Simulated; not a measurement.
# V4Pt12, PBE: a self-consistent calculation at fixed positions

Program: an electronic-structure code (development build), plane waves with its own PAW datasets. The cell is disordered. It was generated, and needn't be a real material.

## Input

Lengths are in Å, energies in eV and positions fractional. Keys for the starting density, mixing and convergence are left out.

```yaml
crystal:
  lattice:
    - [5.687895, 0.068417, 1.342251]
    - [-0.347456, 7.426589, -0.041415]
    - [-0.851196, -1.169263, 5.837847]
  atoms:
    - { symbol: V, position: [0.734728, 0.554161, 0.725422] }
    - { symbol: V, position: [0.638733, 0.93708, 0.50486] }
    - { symbol: V, position: [0.286015, 0.632181, 0.777664] }
    - { symbol: V, position: [0.329673, 0.057429, 0.273702] }
    - { symbol: Pt, position: [0.660004, 0.876422, 0.97384] }
    - { symbol: Pt, position: [0.031796, 0.555323, 0.380862] }
    - { symbol: Pt, position: [0.39964, 0.40624, 0.404495] }
    - { symbol: Pt, position: [0.986823, 0.841709, 0.675659] }
    - { symbol: Pt, position: [0.328361, 0.007641, 0.835219] }
    - { symbol: Pt, position: [0.043117, 0.790282, 0.137345] }
    - { symbol: Pt, position: [0.378306, 0.368021, 0.985719] }
    - { symbol: Pt, position: [0.149903, 0.240101, 0.657862] }
    - { symbol: Pt, position: [0.974537, 0.102866, 0.071319] }
    - { symbol: Pt, position: [0.765643, 0.257148, 0.418324] }
    - { symbol: Pt, position: [0.466375, 0.674122, 0.21637] }
    - { symbol: Pt, position: [0.742291, 0.222257, 0.816164] }
kpoints:
  mp_grid: { grid: [3, 3, 3], shift: [0.5, 0.5, 0.5] }
magnetization:
  spin_polarized: false
scf:
  occupations: { method: fermi_dirac }
  lower_state_search: "off"
hamiltonian:
  pseudopotentials: { kind: paw }
  xc: pbe
basis:
  ecutwfc: 420
```

## Result

- Free energy: -161921.0809 eV per cell, -10120.0676 eV per atom (its zero depends on the PAW datasets)
- Energy extrapolated to zero smearing: -161920.7888 eV per cell
- Valence electrons: 268
- k-points at the start of the run: 14
- Spin: not polarised

Electrons near each atom are the smooth valence density's integral over a sphere (radii in Å: V 1.40, Pt 1.40). The spheres may overlap, only waves up to 11 Å⁻¹ are summed, and the values aren't ionic charges.

| Atom | Electrons |
|---|---|
| V 1 | 12.19 |
| V 2 | 12.22 |
| V 3 | 12.23 |
| V 4 | 12.29 |
| Pt 5 | 17.47 |
| Pt 6 | 17.21 |
| Pt 7 | 17.52 |
| Pt 8 | 17.38 |
| Pt 9 | 17.56 |
| Pt 10 | 17.21 |
| Pt 11 | 17.36 |
| Pt 12 | 17.33 |
| Pt 13 | 17.58 |
| Pt 14 | 17.37 |
| Pt 15 | 17.26 |
| Pt 16 | 17.42 |

Long-wave Fourier components of the smooth valence density, as its integral over the cell times exp(-iG·r), in electrons:

| h k l | d, Å | Re | Im |
|---|---|---|---|
| 0 1 0 | 7.294 | 12.5 | -6.36 |
| 0 0 1 | 5.883 | 6.39 | 9.12 |
| 1 0 0 | 5.823 | -0.04 | -9.85 |
| 0 1 -1 | 5.077 | 15.7 | 0.48 |
| 1 -1 0 | 4.595 | 10.8 | 6.10 |
| 1 1 0 | 4.508 | 13.1 | 18.1 |
| 1 0 1 | 4.309 | -16.9 | -1.31 |
| 0 1 1 | 4.204 | 34.0 | 23.2 |
| 1 -1 1 | 3.990 | 25.6 | 7.28 |
| 1 0 -1 | 3.987 | 0.36 | -12.4 |
| 1 1 -1 | 3.683 | 5.71 | 1.21 |
| 0 2 0 | 3.647 | -10.7 | 3.26 |
| 1 1 1 | 3.482 | 18.4 | -9.05 |
| 0 2 -1 | 3.404 | 2.54 | 2.67 |

This state isn't known to be the ground state.
